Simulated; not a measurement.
# ReNiO6La2, r2SCAN: a self-consistent calculation at fixed positions

Program: an electronic-structure code (development build), plane waves with its own PAW datasets. The cell is a known structure type with other elements put in, then strained and with its atoms displaced. It was generated, and needn't be a real material.

## Input

Lengths are in Å, energies in eV and positions fractional. Keys for the starting density, mixing and convergence are left out.

```yaml
crystal:
  lattice:
    - [0.018862, 5.541019, 0.007784]
    - [5.580713, 0.018862, -0.032494]
    - [2.822987, 2.774384, -4.052658]
  atoms:
    - { symbol: Re, position: [0.513339, 0.500179, 0.990062] }
    - { symbol: Ni, position: [0.022344, 0.014272, 0.977576] }
    - { symbol: O, position: [0.211875, 0.277695, 0.018081] }
    - { symbol: O, position: [0.297333, 0.787494, 0.017487] }
    - { symbol: O, position: [0.769304, 0.723855, 0.005688] }
    - { symbol: O, position: [0.718325, 0.234528, 0.017353] }
    - { symbol: O, position: [0.265025, 0.268664, 0.481632] }
    - { symbol: O, position: [0.76631, 0.76982, 0.479599] }
    - { symbol: La, position: [0.746592, 0.230258, 0.516444] }
    - { symbol: La, position: [0.252604, 0.760257, 0.489575] }
kpoints:
  mp_grid: { grid: [4, 4, 5], shift: [0.5, 0.5, 0.5] }
magnetization:
  spin_polarized: false
scf:
  occupations: { method: methfessel_paxton, width: 0.1152 }
  lower_state_search: "off"
hamiltonian:
  pseudopotentials: { kind: paw }
  xc: r2scan
basis:
  ecutwfc: 500
```

## Result

- Free energy: -32674.3361 eV per cell, -3267.4336 eV per atom (its zero depends on the PAW datasets)
- Energy extrapolated to zero smearing: -32674.3350 eV per cell
- Valence electrons: 91
- k-points at the start of the run: 40
- Spin: not polarised

Electrons near each atom are the smooth valence density's integral over a sphere (radii in Å: Re 1.40, Ni 1.38, O 0.95, La 1.40). The spheres may overlap, only waves up to 11 Å⁻¹ are summed, and the values aren't ionic charges.

| Atom | Electrons |
|---|---|
| Re 1 | 14.52 |
| Ni 2 | 18.04 |
| O 3 | 5.74 |
| O 4 | 5.76 |
| O 5 | 5.75 |
| O 6 | 5.81 |
| O 7 | 5.75 |
| O 8 | 5.71 |
| La 9 | 8.07 |
| La 10 | 8.08 |

Long-wave Fourier components of the smooth valence density, as its integral over the cell times exp(-iG·r), in electrons:

| h k l | d, Å | Re | Im |
|---|---|---|---|
| 0 1 1 | 4.617 | 3.95 | 0.02 |
| 1 0 0 | 4.576 | 3.50 | -1.03 |
| 0 1 0 | 4.567 | 5.76 | -1.41 |
| 1 0 1 | 4.564 | 2.59 | 0.63 |
| 0 0 1 | 4.040 | 23.9 | -0.18 |
| 1 1 1 | 3.945 | 22.8 | -4.68 |
| 1 -1 0 | 3.919 | 23.4 | -0.63 |
| 1 1 2 | 2.831 | 18.2 | -1.05 |
| 1 -1 -1 | 2.827 | 18.3 | -2.86 |
| 1 1 0 | 2.814 | 18.2 | -2.95 |
| 1 -1 1 | 2.799 | 18.6 | 0.16 |
| 0 2 1 | 2.790 | 20.3 | 1.91 |
| 2 0 1 | 2.771 | 20.3 | -2.13 |
| 0 1 2 | 2.437 | 4.56 | 1.47 |

This state isn't known to be the ground state.
